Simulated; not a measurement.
# SbBa2O5Nd, PBE: a self-consistent calculation at fixed positions

Program: an electronic-structure code (development build), plane waves with its own PAW datasets. The cell is a crystal's, with a point defect. It was generated, and needn't be a real material.

## Input

Lengths are in Å, energies in eV and positions fractional. Keys for the starting density, mixing and convergence are left out.

```yaml
crystal:
  lattice:
    - [-0.001632, 4.205138, 4.205487]
    - [4.20228, 0.000208, 4.203647]
    - [4.203557, 4.204575, -0.001069]
  atoms:
    - { symbol: Sb, position: [0.006815, 0.995736, 0.004483] }
    - { symbol: Ba, position: [0.255486, 0.249236, 0.252259] }
    - { symbol: Ba, position: [0.753534, 0.743953, 0.761113] }
    - { symbol: O, position: [0.759453, 0.236901, 0.238646] }
    - { symbol: O, position: [0.227661, 0.771217, 0.236552] }
    - { symbol: O, position: [0.231078, 0.772371, 0.768092] }
    - { symbol: O, position: [0.772293, 0.231389, 0.76422] }
    - { symbol: O, position: [0.226907, 0.236531, 0.775824] }
    - { symbol: Nd, position: [0.513805, 0.49749, 0.492877] }
kpoints:
  mp_grid: { grid: [4, 4, 4], shift: [0.0, 0.0, 0.0] }
magnetization:
  spin_polarized: false
scf:
  occupations: { method: fermi_dirac }
  lower_state_search: "off"
hamiltonian:
  pseudopotentials: { kind: paw }
  xc: pbe
basis:
  ecutwfc: 420
```

## Result

- Free energy: -28558.2183 eV per cell, -3173.1354 eV per atom (its zero depends on the PAW datasets)
- Energy extrapolated to zero smearing: -28557.8964 eV per cell
- Valence electrons: 79
- k-points at the start of the run: 36
- Spin: not polarised

Electrons near each atom are the smooth valence density's integral over a sphere (radii in Å: Sb 1.40, Ba 1.40, O 0.95, Nd 1.40). The spheres may overlap, only waves up to 11 Å⁻¹ are summed, and the values aren't ionic charges.

| Atom | Electrons |
|---|---|
| Sb 1 | 14.12 |
| Ba 2 | 7.38 |
| Ba 3 | 7.38 |
| O 4 | 5.74 |
| O 5 | 5.77 |
| O 6 | 5.74 |
| O 7 | 5.73 |
| O 8 | 5.75 |
| Nd 9 | 11.85 |

Long-wave Fourier components of the smooth valence density, as its integral over the cell times exp(-iG·r), in electrons:

| h k l | d, Å | Re | Im |
|---|---|---|---|
| 1 0 0 | 4.856 | 4.90 | -4.89 |
| 0 0 1 | 4.856 | 4.85 | 4.48 |
| 1 1 1 | 4.854 | 4.31 | -5.60 |
| 0 1 0 | 4.854 | 4.48 | -5.23 |
| 1 1 0 | 4.205 | 25.0 | -1.89 |
| 1 0 1 | 4.205 | 14.7 | -0.36 |
| 0 1 1 | 4.204 | 14.7 | 0.77 |
| 1 0 -1 | 2.974 | 17.6 | -2.56 |
| 2 1 1 | 2.974 | 17.6 | -2.65 |
| 0 1 -1 | 2.973 | 17.6 | -0.28 |
| 1 -1 0 | 2.973 | 8.95 | -1.94 |
| 1 1 2 | 2.973 | 8.79 | -1.06 |
| 1 2 1 | 2.972 | 17.6 | -0.68 |
| 2 1 0 | 2.536 | 2.72 | 4.17 |

This state isn't known to be the ground state.
